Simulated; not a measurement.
# Pt2Li4, r2SCAN: a self-consistent calculation at fixed positions

Program: an electronic-structure code (development build), plane waves with its own PAW datasets. The cell is disordered. It was generated, and needn't be a real material.

## Input

Lengths are in Å, energies in eV and positions fractional. Keys for the starting density, mixing and convergence are left out.

```yaml
crystal:
  lattice:
    - [4.104494, 0.134377, -0.548181]
    - [0.472397, 4.552419, 0.669432]
    - [0.622023, 0.432038, 4.896833]
  atoms:
    - { symbol: Pt, position: [0.324249, 0.148592, 0.568199] }
    - { symbol: Pt, position: [0.247801, 0.100776, 0.082124] }
    - { symbol: Li, position: [0.039946, 0.626262, 0.320283] }
    - { symbol: Li, position: [0.728118, 0.825109, 0.903953] }
    - { symbol: Li, position: [0.25698, 0.616505, 0.782034] }
    - { symbol: Li, position: [0.792165, 0.355621, 0.741736] }
kpoints:
  mp_grid: { grid: [5, 4, 4], shift: [0.0, 0.0, 0.5] }
magnetization:
  spin_polarized: false
scf:
  occupations: { method: fermi_dirac }
  lower_state_search: "off"
hamiltonian:
  pseudopotentials: { kind: paw }
  xc: r2scan
basis:
  ecutwfc: 500
```

## Result

- Free energy: -25894.7078 eV per cell, -4315.7846 eV per atom (its zero depends on the PAW datasets)
- Energy extrapolated to zero smearing: -25894.6835 eV per cell
- Valence electrons: 48
- k-points at the start of the run: 40
- Spin: not polarised

Electrons near each atom are the smooth valence density's integral over a sphere (radii in Å: Pt 1.40, Li 1.40). The spheres may overlap, only waves up to 11 Å⁻¹ are summed, and the values aren't ionic charges.

| Atom | Electrons |
|---|---|
| Pt 1 | 17.18 |
| Pt 2 | 17.12 |
| Li 3 | 2.91 |
| Li 4 | 2.96 |
| Li 5 | 3.12 |
| Li 6 | 3.09 |

Long-wave Fourier components of the smooth valence density, as its integral over the cell times exp(-iG·r), in electrons:

| h k l | d, Å | Re | Im |
|---|---|---|---|
| 0 0 1 | 4.806 | 0.68 | 2.71 |
| 0 1 0 | 4.457 | 16.4 | -16.7 |
| 1 0 0 | 4.114 | -3.69 | -24.5 |
| 0 1 1 | 3.756 | 4.47 | 1.20 |
| 1 1 0 | 3.219 | -18.2 | -9.21 |
| 1 0 -1 | 3.176 | 6.59 | 4.19 |
| 1 0 1 | 3.077 | 0.99 | -2.96 |
| 0 1 -1 | 2.931 | 1.76 | 5.75 |
| 1 1 1 | 2.883 | 1.06 | -4.86 |
| 1 -1 0 | 2.859 | 7.95 | -16.5 |
| 1 -1 -1 | 2.676 | 4.92 | 4.20 |
| 1 1 -1 | 2.505 | 4.51 | -5.61 |
| 0 0 2 | 2.403 | 6.33 | -10.5 |
| 0 1 2 | 2.370 | -2.34 | -16.9 |

This state isn't known to be the ground state.
